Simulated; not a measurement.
# Dy4Mg2Au8, LDA +U: a self-consistent calculation at fixed positions

Program: an electronic-structure code (development build), plane waves with its own PAW datasets. The cell is a known structure type with other elements put in, at an estimated volume. It was generated, and needn't be a real material.

## Input

Lengths are in Å, energies in eV and positions fractional. Keys for the starting density, mixing and convergence are left out.

```yaml
crystal:
  lattice:
    - [0.0, 5.538777, 5.538777]
    - [5.538777, 0.0, 5.538777]
    - [5.538777, 5.538777, 0.0]
  atoms:
    - { symbol: Dy, position: [0.625, 0.625, 0.625] }
    - { symbol: Dy, position: [0.125, 0.625, 0.625] }
    - { symbol: Dy, position: [0.625, 0.625, 0.125] }
    - { symbol: Dy, position: [0.625, 0.125, 0.625] }
    - { symbol: Mg, position: [0.0, 0.0, 0.0] }
    - { symbol: Mg, position: [0.25, 0.25, 0.25] }
    - { symbol: Au, position: [0.377, 0.377, 0.377] }
    - { symbol: Au, position: [0.381, 0.873, 0.873] }
    - { symbol: Au, position: [0.377, 0.377, 0.869] }
    - { symbol: Au, position: [0.873, 0.381, 0.873] }
    - { symbol: Au, position: [0.869, 0.377, 0.377] }
    - { symbol: Au, position: [0.873, 0.873, 0.873] }
    - { symbol: Au, position: [0.377, 0.869, 0.377] }
    - { symbol: Au, position: [0.873, 0.873, 0.381] }
kpoints:
  mp_grid: { grid: [3, 3, 3], shift: [0.0, 0.0, 0.0] }
magnetization:
  spin_polarized: false
scf:
  occupations: { method: gaussian, width: 0.2295 }
hamiltonian:
  pseudopotentials: { kind: paw }
  xc: lda
  hubbard:
    projectors: all-electron-ortho-atomic
    sites: [{ species: Dy, l: f, u_eff: 6.71 }]
basis:
  ecutwfc: 420
```

## Result

- Free energy: -148262.9875 eV per cell, -10590.2134 eV per atom (its zero depends on the PAW datasets)
- Energy extrapolated to zero smearing: -148262.9110 eV per cell
- Valence electrons: 252
- k-points at the start of the run: 14 (the crystal's symmetry wasn't imposed)
- Spin: not polarised

Electrons near each atom are the smooth valence density's integral over a sphere (radii in Å: Dy 1.40, Mg 1.40, Au 1.40). The spheres may overlap, only waves up to 11 Å⁻¹ are summed, and the values aren't ionic charges.

| Atom | Electrons |
|---|---|
| Dy 1 | 18.24 |
| Dy 2 | 18.24 |
| Dy 3 | 18.24 |
| Dy 4 | 18.24 |
| Mg 5 | 9.46 |
| Mg 6 | 9.46 |
| Au 7 | 17.96 |
| Au 8 | 17.96 |
| Au 9 | 17.96 |
| Au 10 | 17.96 |
| Au 11 | 17.96 |
| Au 12 | 17.96 |
| Au 13 | 17.96 |
| Au 14 | 17.96 |

Eigenvalues of the Hubbard occupation matrices (for one spin):

- Dy 1 4f: 0.00 0.01 0.98 0.98 0.99 0.99 1.00
- Dy 2 4f: 0.00 0.01 0.98 0.98 0.99 0.99 1.00
- Dy 3 4f: 0.00 0.01 0.98 0.98 0.99 0.99 1.00
- Dy 4 4f: 0.00 0.01 0.98 0.98 0.99 0.99 1.00

Long-wave Fourier components of the smooth valence density, as its integral over the cell times exp(-iG·r), in electrons:

| h k l | d, Å | Re | Im |
|---|---|---|---|
| 1 1 1 | 6.396 | -17.8 | -17.8 |
| 0 0 1 | 6.396 | -17.8 | 17.8 |
| 0 1 0 | 6.396 | -17.8 | 17.8 |
| 1 0 0 | 6.396 | -17.8 | 17.8 |
| 1 2 1 | 3.917 | 15.9 | 0.00 |
| 2 1 1 | 3.917 | 15.9 | 0.00 |
| 0 1 -1 | 3.917 | 15.9 | 0.00 |
| 1 0 -1 | 3.917 | 15.9 | 0.00 |
| 1 1 2 | 3.917 | 15.9 | 0.00 |
| 1 -1 0 | 3.917 | 15.9 | 0.00 |
| 0 1 2 | 3.340 | 26.3 | 26.3 |
| 0 2 1 | 3.340 | 26.3 | 26.3 |
| 1 0 2 | 3.340 | 26.3 | 26.3 |
| 1 2 2 | 3.340 | 26.3 | -26.3 |

This state isn't known to be the ground state.
